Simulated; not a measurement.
# O4Si2Au2F, r2SCAN: a self-consistent calculation at fixed positions

Program: an electronic-structure code (development build), plane waves with its own PAW datasets. The cell is a crystal's, with a point defect. It was generated, and needn't be a real material.

## Input

Lengths are in Å, energies in eV and positions fractional. Keys for the starting density, mixing and convergence are left out.

```yaml
crystal:
  lattice:
    - [3.080578, 0.000804, -0.001107]
    - [-1.539592, 2.665784, 0.000335]
    - [-0.004542, -0.001037, 12.633803]
  atoms:
    - { symbol: O, position: [0.334839, 0.658128, 0.079615] }
    - { symbol: O, position: [0.662231, 0.325257, 0.5775] }
    - { symbol: O, position: [0.338629, 0.666363, 0.420756] }
    - { symbol: O, position: [0.68188, 0.329685, 0.921413] }
    - { symbol: Si, position: [0.9927, 0.996237, 0.998833] }
    - { symbol: Si, position: [0.010167, 0.001419, 0.502783] }
    - { symbol: Au, position: [0.338264, 0.675236, 0.251337] }
    - { symbol: Au, position: [0.670003, 0.333083, 0.748676] }
    - { symbol: F, position: [0.395033, 0.727279, 0.621656] }
kpoints:
  mp_grid: { grid: [7, 7, 2], shift: [0.0, 0.0, 0.0] }
magnetization:
  spin_polarized: false
scf:
  occupations: { method: gaussian, width: 0.2878 }
  lower_state_search: "off"
hamiltonian:
  pseudopotentials: { kind: paw }
  xc: r2scan
total_charge: 2
basis:
  ecutwfc: 500
```

## Result

- Free energy: -30705.0866 eV per cell, -3411.6763 eV per atom (its zero depends on the PAW datasets)
- Energy extrapolated to zero smearing: -30705.0053 eV per cell
- Valence electrons: 75
- k-points at the start of the run: 50
- Spin: not polarised

Electrons near each atom are the smooth valence density's integral over a sphere (radii in Å: O 0.95, Si 1.40, Au 1.40, F 0.96). The spheres may overlap, only waves up to 11 Å⁻¹ are summed, and the values aren't ionic charges.

| Atom | Electrons |
|---|---|
| O 1 | 5.59 |
| O 2 | 5.70 |
| O 3 | 5.60 |
| O 4 | 5.61 |
| Si 5 | 3.37 |
| Si 6 | 3.53 |
| Au 7 | 17.51 |
| Au 8 | 17.55 |
| F 9 | 6.79 |

Long-wave Fourier components of the smooth valence density, as its integral over the cell times exp(-iG·r), in electrons:

| h k l | d, Å | Re | Im |
|---|---|---|---|
| 0 0 1 | 12.634 | -5.34 | 4.77 |
| 0 0 2 | 6.317 | -15.6 | -6.60 |
| 0 0 3 | 4.211 | 4.57 | 4.69 |
| 0 0 4 | 3.159 | 13.9 | -0.59 |
| 1 0 0 | 2.668 | -21.4 | -2.61 |
| 1 -1 0 | 2.667 | -20.5 | 4.86 |
| 0 1 0 | 2.666 | -17.6 | 5.01 |
| 1 0 -1 | 2.611 | 25.2 | 4.44 |
| 1 0 1 | 2.610 | -18.5 | 0.40 |
| 1 -1 -1 | 2.610 | -19.1 | -0.82 |
| 1 -1 1 | 2.609 | 22.4 | -4.90 |
| 0 1 -1 | 2.609 | -20.5 | -2.89 |
| 0 1 1 | 2.609 | 21.3 | -4.35 |
| 0 0 5 | 2.527 | 2.90 | -2.73 |

This state isn't known to be the ground state.
